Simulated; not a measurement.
# BaEr2CoO5, a composed functional: a self-consistent calculation at fixed positions

Program: an electronic-structure code (development build), plane waves with its own PAW datasets. The cell matches entry 2002428 of the Crystallography Open Database, at 1.022 times its volume per atom.

## Input

Lengths are in Å, energies in eV and positions fractional. Keys for the starting density, mixing and convergence are left out.

```yaml
crystal:
  lattice:
    - [-1.88071346, 2.90619086, 5.75244469]
    - [1.88071346, -2.90619086, 5.75244469]
    - [1.88071346, 2.90619086, -5.75244469]
  atoms:
    - { symbol: Ba, position: [0.0, 0.0, 0.0] }
    - { symbol: Er, position: [0.7038, 0.2038, 0.5] }
    - { symbol: Er, position: [0.2962, 0.7962, 0.5] }
    - { symbol: Co, position: [0.5, 0.5, 0.0] }
    - { symbol: O, position: [0.5, 0.0, 0.5] }
    - { symbol: O, position: [0.107, 0.348, 0.759] }
    - { symbol: O, position: [0.589, 0.348, 0.241] }
    - { symbol: O, position: [0.893, 0.652, 0.241] }
    - { symbol: O, position: [0.411, 0.652, 0.759] }
kpoints:
  mp_grid: { grid: [4, 5, 6], shift: [0.5, 0.5, 0.0] }
magnetization:
  spin_polarized: false
scf:
  occupations: { method: fermi_dirac, width: 0.0535 }
  lower_state_search: standard
hamiltonian:
  pseudopotentials: { kind: paw }
  xc: { exchange: r2scan, correlation: pbe }
basis:
  ecutwfc: 500
```

## Result

- Free energy: -38138.6602 eV per cell, -4237.6289 eV per atom (its zero depends on the PAW datasets)
- Energy extrapolated to zero smearing: -38138.4825 eV per cell
- Valence electrons: 101
- k-points at the start of the run: 60
- Spin: not polarised

Electrons near each atom are the smooth valence density's integral over a sphere (radii in Å: Ba 1.40, Er 1.40, Co 1.39, O 0.95). The spheres may overlap, only waves up to 11 Å⁻¹ are summed, and the values aren't ionic charges.

| Atom | Electrons |
|---|---|
| Ba 1 | 7.33 |
| Er 2 | 20.04 |
| Er 3 | 20.04 |
| Co 4 | 16.90 |
| O 5 | 5.83 |
| O 6 | 5.69 |
| O 7 | 5.69 |
| O 8 | 5.69 |
| O 9 | 5.69 |

Long-wave Fourier components of the smooth valence density, as its integral over the cell times exp(-iG·r), in electrons:

| h k l | d, Å | Re | Im |
|---|---|---|---|
| 1 1 -1 | 5.752 | -11.4 | 0.00 |
| 0 1 -1 | 5.188 | -25.4 | 0.00 |
| 1 0 0 | 5.188 | -25.4 | 0.00 |
| 0 1 0 | 3.575 | -6.42 | 0.00 |
| 1 0 -1 | 3.575 | -6.39 | 0.00 |
| 1 2 -2 | 3.201 | 10.4 | 0.00 |
| 2 1 -1 | 3.201 | 10.4 | 0.00 |
| 0 0 1 | 3.158 | -17.2 | 0.00 |
| 1 -1 0 | 3.158 | -17.2 | 0.00 |
| 1 -1 1 | 2.906 | 30.5 | 0.00 |
| 2 2 -2 | 2.876 | 17.2 | 0.00 |
| 2 0 -1 | 2.768 | 33.2 | 0.00 |
| 0 2 -1 | 2.768 | 33.2 | 0.00 |
| 1 1 0 | 2.768 | 33.2 | 0.00 |

This state isn't known to be the ground state.
